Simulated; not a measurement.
# Ga2Rh2, HSE06: a self-consistent calculation at fixed positions

Program: an electronic-structure code (development build), plane waves with its own PAW datasets. The cell is strained, with displaced atoms. It was generated, and needn't be a real material.

## Input

Lengths are in Å, energies in eV and positions fractional. Keys for the starting density, mixing and convergence are left out.

```yaml
crystal:
  lattice:
    - [5.982143, 0.04861, -0.07364]
    - [0.024305, 2.958599, -0.023809]
    - [-0.03682, -0.023809, 3.043233]
  atoms:
    - { symbol: Ga, position: [0.011532, 0.974923, 0.989752] }
    - { symbol: Ga, position: [0.512295, 0.013604, 0.989389] }
    - { symbol: Rh, position: [0.256452, 0.523278, 0.487036] }
    - { symbol: Rh, position: [0.756603, 0.47787, 0.515637] }
kpoints:
  mp_grid: { grid: [2, 4, 4], shift: [0, 0, 0] }
magnetization:
  spin_polarized: false
scf:
  occupations: { method: methfessel_paxton, width: 0.0415 }
hamiltonian:
  pseudopotentials: { kind: paw }
  xc: hse06
basis:
  ecutwfc: 420
```

## Result

The hybrid ran on the mesh above. Its free energy and density were then corrected to a 3×6×6 mesh, by adding the change that a PBE run showed between the two meshes.

- Free energy: -20379.7951 eV per cell, -5094.9488 eV per atom (its zero depends on the PAW datasets)
- Valence electrons: 60
- k-points at the start of the run: 20
- Spin: not polarised

Electrons near each atom are the smooth valence density's integral over a sphere (radii in Å: Ga 1.40, Rh 1.40). The spheres may overlap, only waves up to 11 Å⁻¹ are summed, and the values aren't ionic charges.

| Atom | Electrons |
|---|---|
| Ga 1 | 12.43 |
| Ga 2 | 12.41 |
| Rh 3 | 16.61 |
| Rh 4 | 16.62 |

Long-wave Fourier components of the smooth valence density, as the integral over the cell of the density times exp(-iG·r), in electrons:

| h k l | d, Å | Re | Im |
|---|---|---|---|
| 1 0 0 | 5.980 | 0.02 | 0.05 |
| 0 0 1 | 3.042 | -3.46 | 1.40 |
| 2 0 0 | 2.990 | -3.49 | -0.96 |
| 0 1 0 | 2.958 | -3.18 | 0.73 |
| 1 0 -1 | 2.739 | 1.80 | 0.00 |
| 1 0 1 | 2.685 | -1.77 | 0.11 |
| 1 1 0 | 2.668 | 2.84 | 1.99 |
| 1 -1 0 | 2.635 | -2.97 | -1.90 |
| 2 0 -1 | 2.159 | 29.2 | -4.23 |
| 0 1 -1 | 2.138 | 28.8 | -0.36 |
| 2 1 0 | 2.120 | 28.6 | -2.86 |
| 2 0 1 | 2.107 | 28.7 | -2.51 |
| 0 1 1 | 2.104 | 28.6 | 1.28 |
| 2 -1 0 | 2.086 | 28.0 | -3.73 |

This state isn't known to be the ground state.
